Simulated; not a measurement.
# Sr2O3Ti, r2SCAN with spin-orbit coupling: a self-consistent calculation at fixed positions

Program: an electronic-structure code (development build), plane waves with its own PAW datasets. The cell is a known structure type with other elements put in, at an estimated volume. It was generated, and needn't be a real material.

## Input

Lengths are in Å, energies in eV and positions fractional. Keys for the starting density, mixing and convergence are left out.

```yaml
crystal:
  lattice:
    - [2.477114, 2.537911, 0.0]
    - [2.477114, -2.537911, 0.0]
    - [1.567676, 0.0, -11.084436]
  atoms:
    - { symbol: Sr, position: [0.433, 0.433, 0.728] }
    - { symbol: Sr, position: [0.567, 0.567, 0.272] }
    - { symbol: O, position: [0.0, 0.0, 0.657] }
    - { symbol: O, position: [0.0, 0.0, 0.343] }
    - { symbol: Ti, position: [0.0, 0.0, 0.5], spin: 1, spin_axis: [0.69848, 0.71563, 0.0] }
    - { symbol: O, position: [0.5, 0.5, 0.5] }
kpoints:
  mp_grid: { grid: [5, 5, 2], shift: [0.5, 0.5, 0.0] }
magnetization:
  noncollinear: true
  spin_orbit: true
scf:
  occupations: { method: fermi_dirac }
hamiltonian:
  pseudopotentials: { kind: paw_fr }
  xc: r2scan
basis:
  ecutwfc: 500
```

## Result

- Free energy: -11317.7491 eV per cell, -1886.2915 eV per atom (its zero depends on the PAW datasets)
- Energy extrapolated to zero smearing: -11317.7357 eV per cell
- Valence electrons: 50
- k-points at the start of the run: 26
- Spin: spinor wavefunctions
- Total spin moment of the cell: about (0.7, 0.7, 0.0) μB

Electrons near each atom are the smooth valence density's integral over a sphere (radii in Å: Sr 1.40, O 0.95, Ti 1.40). The spheres may overlap, only waves up to 11 Å⁻¹ are summed, and the values aren't ionic charges. The spin moments are the program's own, under a smooth weight round each atom that overlaps its neighbours', so an atom can show some of a neighbour's spin and they needn't add up to the total.

| Atom | Electrons | Spin moment (x, y, z), μB |
|---|---|---|
| Sr 1 | 8.06 | 0.00, 0.00, 0.00 |
| Sr 2 | 8.06 | 0.00, 0.00, 0.00 |
| O 3 | 5.80 | 0.03, 0.03, 0.00 |
| O 4 | 5.80 | 0.03, 0.03, 0.00 |
| Ti 5 | 11.85 | 0.55, 0.56, 0.00 |
| O 6 | 5.61 | 0.04, 0.04, 0.00 |

Long-wave Fourier components of the smooth valence density, as its integral over the cell times exp(-iG·r), in electrons:

| h k l | d, Å | Re | Im |
|---|---|---|---|
| 0 0 1 | 11.084 | -26.4 | 0.00 |
| 0 0 2 | 5.542 | -2.94 | 0.00 |
| 0 0 3 | 3.695 | 1.60 | 0.00 |
| 0 1 0 | 3.527 | 3.12 | 0.00 |
| 1 0 0 | 3.527 | 3.12 | 0.00 |
| 0 1 1 | 3.464 | -2.75 | 0.00 |
| 1 0 1 | 3.464 | -2.75 | 0.00 |
| 0 1 -1 | 3.268 | -11.0 | 0.00 |
| 1 0 -1 | 3.268 | -11.0 | 0.00 |
| 0 1 2 | 3.122 | 6.46 | 0.00 |
| 1 0 2 | 3.122 | 6.46 | 0.00 |
| 0 1 -2 | 2.849 | 7.75 | 0.00 |
| 1 0 -2 | 2.849 | 7.75 | 0.00 |
| 0 0 4 | 2.771 | 12.4 | 0.00 |

This state isn't known to be the ground state.
